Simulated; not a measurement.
# Ca3S3Ni2HoSi2, r2SCAN: a self-consistent calculation at fixed positions

Program: an electronic-structure code (development build), plane waves with its own PAW datasets. The cell is a stack of two films. It was generated, and needn't be a real material.

## Input

Lengths are in Å, energies in eV and positions fractional. Keys for the starting density, mixing and convergence are left out.

```yaml
crystal:
  lattice:
    - [3.973628, 0.05301, -0.023989]
    - [0.05301, 3.838053, 0.200945]
    - [-0.087316, 0.731404, 14.256094]
  atoms:
    - { symbol: Ca, position: [0.615967, 0.727408, 0.107851] }
    - { symbol: Ca, position: [0.115916, 0.235455, 0.301459] }
    - { symbol: Ca, position: [0.638832, 0.742518, 0.503593] }
    - { symbol: S, position: [0.140123, 0.241504, 0.09926] }
    - { symbol: S, position: [0.607857, 0.749321, 0.30077] }
    - { symbol: S, position: [0.112318, 0.239575, 0.50146] }
    - { symbol: Ni, position: [0.852388, 0.026573, 0.767266] }
    - { symbol: Ni, position: [0.359326, 0.526088, 0.773842] }
    - { symbol: Ho, position: [0.348884, 0.016506, 0.923055] }
    - { symbol: Si, position: [0.364661, 0.013769, 0.680756] }
    - { symbol: Si, position: [0.845107, 0.523292, 0.857227] }
kpoints:
  mp_grid: { grid: [5, 5, 2], shift: [0.0, 0.5, 0.0] }
magnetization:
  spin_polarized: false
scf:
  occupations: { method: fermi_dirac }
  lower_state_search: standard
hamiltonian:
  pseudopotentials: { kind: paw }
  xc: r2scan
basis:
  ecutwfc: 500
```

## Result

- Free energy: -32493.2593 eV per cell, -2953.9327 eV per atom (its zero depends on the PAW datasets)
- Energy extrapolated to zero smearing: -32493.0143 eV per cell
- Valence electrons: 113
- k-points at the start of the run: 26
- Spin: not polarised

Electrons near each atom are the smooth valence density's integral over a sphere (radii in Å: Ca 1.40, S 1.32, Ni 1.38, Ho 1.40, Si 1.40). The spheres may overlap, only waves up to 11 Å⁻¹ are summed, and the values aren't ionic charges.

| Atom | Electrons |
|---|---|
| Ca 1 | 8.55 |
| Ca 2 | 8.51 |
| Ca 3 | 8.48 |
| S 4 | 5.46 |
| S 5 | 5.48 |
| S 6 | 5.43 |
| Ni 7 | 17.95 |
| Ni 8 | 18.03 |
| Ho 9 | 19.05 |
| Si 10 | 3.41 |
| Si 11 | 3.75 |

Long-wave Fourier components of the smooth valence density, as its integral over the cell times exp(-iG·r), in electrons:

| h k l | d, Å | Re | Im |
|---|---|---|---|
| 0 0 1 | 14.197 | 15.3 | 27.4 |
| 0 0 2 | 7.099 | -18.6 | 19.6 |
| 0 0 3 | 4.732 | -16.7 | -15.5 |
| 1 0 0 | 3.972 | -11.9 | -10.1 |
| 1 0 -1 | 3.840 | -13.0 | -5.81 |
| 0 1 0 | 3.822 | 15.2 | 1.38 |
| 1 0 1 | 3.811 | -4.09 | -16.2 |
| 0 1 1 | 3.790 | 10.3 | 6.29 |
| 0 1 -1 | 3.598 | 10.6 | -8.10 |
| 0 0 4 | 3.549 | 22.2 | -14.3 |
| 0 1 2 | 3.521 | 12.4 | 14.0 |
| 1 0 -2 | 3.488 | -19.2 | -0.28 |
| 1 0 2 | 3.446 | 4.21 | -5.07 |
| 0 1 -2 | 3.228 | 0.83 | -4.61 |

This state isn't known to be the ground state.
